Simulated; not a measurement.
# Rh4Ge4, r2SCAN: a self-consistent calculation at fixed positions

Program: an electronic-structure code (development build), plane waves with its own PAW datasets. The cell matches entry 9008941 of the Crystallography Open Database, at 1.036 times its volume per atom.

## Input

Lengths are in Å, energies in eV and positions fractional. Keys for the starting density, mixing and convergence are left out.

```yaml
crystal:
  lattice:
    - [6.555969, 0.0, 0.0]
    - [0.0, 5.766825, 0.0]
    - [0.0, 0.0, 3.288102]
  atoms:
    - { symbol: Rh, position: [0.202, 0.007, 0.25] }
    - { symbol: Rh, position: [0.798, 0.993, 0.75] }
    - { symbol: Rh, position: [0.702, 0.493, 0.75] }
    - { symbol: Rh, position: [0.298, 0.507, 0.25] }
    - { symbol: Ge, position: [0.564, 0.191, 0.25] }
    - { symbol: Ge, position: [0.436, 0.809, 0.75] }
    - { symbol: Ge, position: [0.064, 0.309, 0.75] }
    - { symbol: Ge, position: [0.936, 0.691, 0.25] }
kpoints:
  mp_grid: { grid: [3, 3, 6], shift: [0.5, 0.0, 0.5] }
magnetization:
  spin_polarized: false
scf:
  occupations: { method: fermi_dirac }
  lower_state_search: "off"
hamiltonian:
  pseudopotentials: { kind: paw }
  xc: r2scan
basis:
  ecutwfc: 500
```

## Result

- Free energy: -42877.1224 eV per cell, -5359.6403 eV per atom (its zero depends on the PAW datasets)
- Energy extrapolated to zero smearing: -42877.0591 eV per cell
- Valence electrons: 124
- k-points at the start of the run: 12
- Spin: not polarised

Electrons near each atom are the smooth valence density's integral over a sphere (radii in Å: Rh 1.40, Ge 1.40). The spheres may overlap, only waves up to 11 Å⁻¹ are summed, and the values aren't ionic charges.

| Atom | Electrons |
|---|---|
| Rh 1 | 16.49 |
| Rh 2 | 16.49 |
| Rh 3 | 16.49 |
| Rh 4 | 16.49 |
| Ge 5 | 13.22 |
| Ge 6 | 13.22 |
| Ge 7 | 13.22 |
| Ge 8 | 13.22 |

Long-wave Fourier components of the smooth valence density, as its integral over the cell times exp(-iG·r), in electrons:

| h k l | d, Å | Re | Im |
|---|---|---|---|
| 1 1 0 | 4.330 | 0.77 | 0.00 |
| 1 -1 0 | 4.330 | 0.77 | 0.00 |
| 2 0 0 | 3.278 | -9.89 | 0.00 |
| 1 0 1 | 2.939 | -25.3 | 0.00 |
| 1 0 -1 | 2.939 | 25.3 | 0.00 |
| 0 2 0 | 2.883 | 13.5 | 0.00 |
| 2 1 0 | 2.850 | -26.0 | 0.00 |
| 2 -1 0 | 2.850 | 26.0 | 0.00 |
| 1 2 0 | 2.639 | 6.24 | 0.00 |
| 1 -2 0 | 2.639 | -6.24 | 0.00 |
| 1 1 1 | 2.619 | 30.0 | 0.00 |
| 1 1 -1 | 2.619 | -30.0 | 0.00 |
| 1 -1 1 | 2.619 | -30.0 | 0.00 |
| 1 -1 -1 | 2.619 | 30.0 | 0.00 |

This state isn't known to be the ground state.
